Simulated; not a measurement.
# Mn2TaF3, r2SCAN +U with spin-orbit coupling: a self-consistent calculation at fixed positions

Program: an electronic-structure code (development build), plane waves with its own PAW datasets. The cell is a known structure type with other elements put in, at an estimated volume. It was generated, and needn't be a real material.

## Input

Lengths are in Å, energies in eV and positions fractional. Keys for the starting density, mixing and convergence are left out.

```yaml
crystal:
  lattice:
    - [2.803526, 4.855849, 0.0]
    - [-2.803526, 4.855849, 0.0]
    - [0.0, 0.0, 3.770351]
  atoms:
    - { symbol: Mn, position: [0.3333, 0.3334, 0.5], spin: 4.5, spin_axis: [0.0, 0.0, 1.0] }
    - { symbol: Mn, position: [0.6666, 0.6667, 0.5], spin: 4.5, spin_axis: [0.0, 0.0, 1.0] }
    - { symbol: Ta, position: [0.0, 0.0, 0.0] }
    - { symbol: F, position: [0.5, 0.5, 0.0] }
    - { symbol: F, position: [0.5, 0.0, 0.0] }
    - { symbol: F, position: [0.0, 0.5, 0.0] }
kpoints:
  mp_grid: { grid: [4, 4, 5], shift: [0.0, 0.0, 0.0] }
magnetization:
  noncollinear: true
  spin_orbit: true
scf:
  occupations: { method: fermi_dirac, width: 0.0716 }
hamiltonian:
  pseudopotentials: { kind: paw_fr }
  xc: r2scan
  hubbard:
    projectors: all-electron-ortho-atomic
    sites: [{ species: Mn, l: d, u_eff: 5.23 }]
basis:
  ecutwfc: 500
```

## Result

- Free energy: -20150.4138 eV per cell, -3358.4023 eV per atom (its zero depends on the PAW datasets)
- Energy extrapolated to zero smearing: -20150.3930 eV per cell
- Valence electrons: 64
- k-points at the start of the run: 30
- Spin: spinor wavefunctions
- Total spin moment of the cell: about (0.0, 0.0, 7.7) μB

Electrons near each atom are the smooth valence density's integral over a sphere (radii in Å: Mn 1.40, Ta 1.40, F 0.96). The spheres may overlap, only waves up to 11 Å⁻¹ are summed, and the values aren't ionic charges. The spin moments are the program's own, under a smooth weight round each atom that overlaps its neighbours', so an atom can show some of a neighbour's spin and they needn't add up to the total.

| Atom | Electrons | Spin moment (x, y, z), μB |
|---|---|---|
| Mn 1 | 13.49 | 0.00, 0.00, 4.47 |
| Mn 2 | 13.49 | 0.00, 0.00, 4.47 |
| Ta 3 | 10.62 | 0.00, 0.00, -1.43 |
| F 4 | 6.69 | 0.00, 0.00, 0.14 |
| F 5 | 6.69 | 0.00, 0.00, 0.12 |
| F 6 | 6.69 | 0.00, 0.00, 0.12 |

Eigenvalues of the Hubbard occupation matrices (spin and orbital together):

- Mn 1 3d: 0.02 0.02 0.02 0.02 0.03 1.00 1.00 1.00 1.00 1.00
- Mn 2 3d: 0.02 0.02 0.02 0.02 0.03 1.00 1.00 1.00 1.00 1.00

Long-wave Fourier components of the smooth valence density, as its integral over the cell times exp(-iG·r), in electrons:

| h k l | d, Å | Re | Im |
|---|---|---|---|
| 0 1 0 | 4.856 | -9.24 | 0.00 |
| 1 0 0 | 4.856 | -9.24 | 0.00 |
| 1 1 0 | 4.856 | -9.24 | 0.00 |
| 0 0 1 | 3.770 | 2.95 | 0.00 |
| 0 1 1 | 2.978 | 11.0 | 0.00 |
| 0 1 -1 | 2.978 | 11.0 | 0.00 |
| 1 0 1 | 2.978 | 11.0 | 0.00 |
| 1 0 -1 | 2.978 | 11.0 | 0.00 |
| 1 1 1 | 2.978 | 11.0 | 0.00 |
| 1 1 -1 | 2.978 | 11.0 | 0.00 |
| 1 -1 0 | 2.804 | 20.4 | 0.01 |
| 1 2 0 | 2.804 | 20.5 | -0.01 |
| 2 1 0 | 2.804 | 20.5 | 0.01 |
| 0 2 0 | 2.428 | 10.4 | 0.01 |

This state isn't known to be the ground state.
